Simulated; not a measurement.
# Ca2Al4, a composed functional: a self-consistent calculation at fixed positions

Program: an electronic-structure code (development build), plane waves with its own PAW datasets. The cell matches entry 1010450 of the Crystallography Open Database, at 1.032 times its volume per atom.

## Input

Lengths are in Å, energies in eV and positions fractional. Keys for the starting density, mixing and convergence are left out.

```yaml
crystal:
  lattice:
    - [0.0, 4.05266, 4.05266]
    - [4.05266, 0.0, 4.05266]
    - [4.05266, 4.05266, 0.0]
  atoms:
    - { symbol: Ca, position: [0.125, 0.125, 0.125] }
    - { symbol: Ca, position: [0.875, 0.875, 0.875] }
    - { symbol: Al, position: [0.5, 0.5, 0.5] }
    - { symbol: Al, position: [0.0, 0.5, 0.5] }
    - { symbol: Al, position: [0.5, 0.5, 0.0] }
    - { symbol: Al, position: [0.5, 0.0, 0.5] }
kpoints:
  mp_grid: { grid: [2, 2, 2], shift: [0, 0, 0] }
magnetization:
  spin_polarized: false
scf:
  occupations: { method: fermi_dirac }
hamiltonian:
  pseudopotentials: { kind: paw }
  xc: { exchange: pbe, correlation: pbe, exx: { coeff: 0.244 } }
basis:
  ecutwfc: 420
```

## Result

The hybrid ran on the mesh above. Its free energy and density were then corrected to a 4×4×4 mesh, by adding the change that a PBE run showed between the two meshes.

- Free energy: -5789.3936 eV per cell, -964.8989 eV per atom (its zero depends on the PAW datasets)
- Valence electrons: 32
- k-points at the start of the run: 3
- Spin: not polarised

Electrons near each atom are the smooth valence density's integral over a sphere (radii in Å: Ca 1.40, Al 1.40). The spheres may overlap, only waves up to 11 Å⁻¹ are summed, and the values aren't ionic charges.

| Atom | Electrons |
|---|---|
| Ca 1 | 8.44 |
| Ca 2 | 8.44 |
| Al 3 | 1.97 |
| Al 4 | 1.97 |
| Al 5 | 1.97 |
| Al 6 | 1.97 |

Long-wave Fourier components of the smooth valence density, as its integral over the cell times exp(-iG·r), in electrons:

| h k l | d, Å | Re | Im |
|---|---|---|---|
| 0 0 1 | 4.680 | 7.47 | 0.00 |
| 0 1 0 | 4.680 | 7.47 | 0.00 |
| 1 0 0 | 4.680 | 7.47 | 0.00 |
| 1 1 1 | 4.680 | -7.47 | 0.00 |
| 0 1 -1 | 2.866 | 10.7 | 0.00 |
| 1 0 -1 | 2.866 | 10.7 | 0.00 |
| 1 1 2 | 2.866 | -10.7 | 0.00 |
| 1 2 1 | 2.866 | -10.7 | 0.00 |
| 1 -1 0 | 2.866 | 10.7 | 0.00 |
| 2 1 1 | 2.866 | -10.7 | 0.00 |
| 0 1 2 | 2.444 | -6.62 | 0.00 |
| 0 2 1 | 2.444 | -6.62 | 0.00 |
| 1 0 2 | 2.444 | -6.62 | 0.00 |
| 1 1 -1 | 2.444 | 6.62 | 0.00 |

This state isn't known to be the ground state.
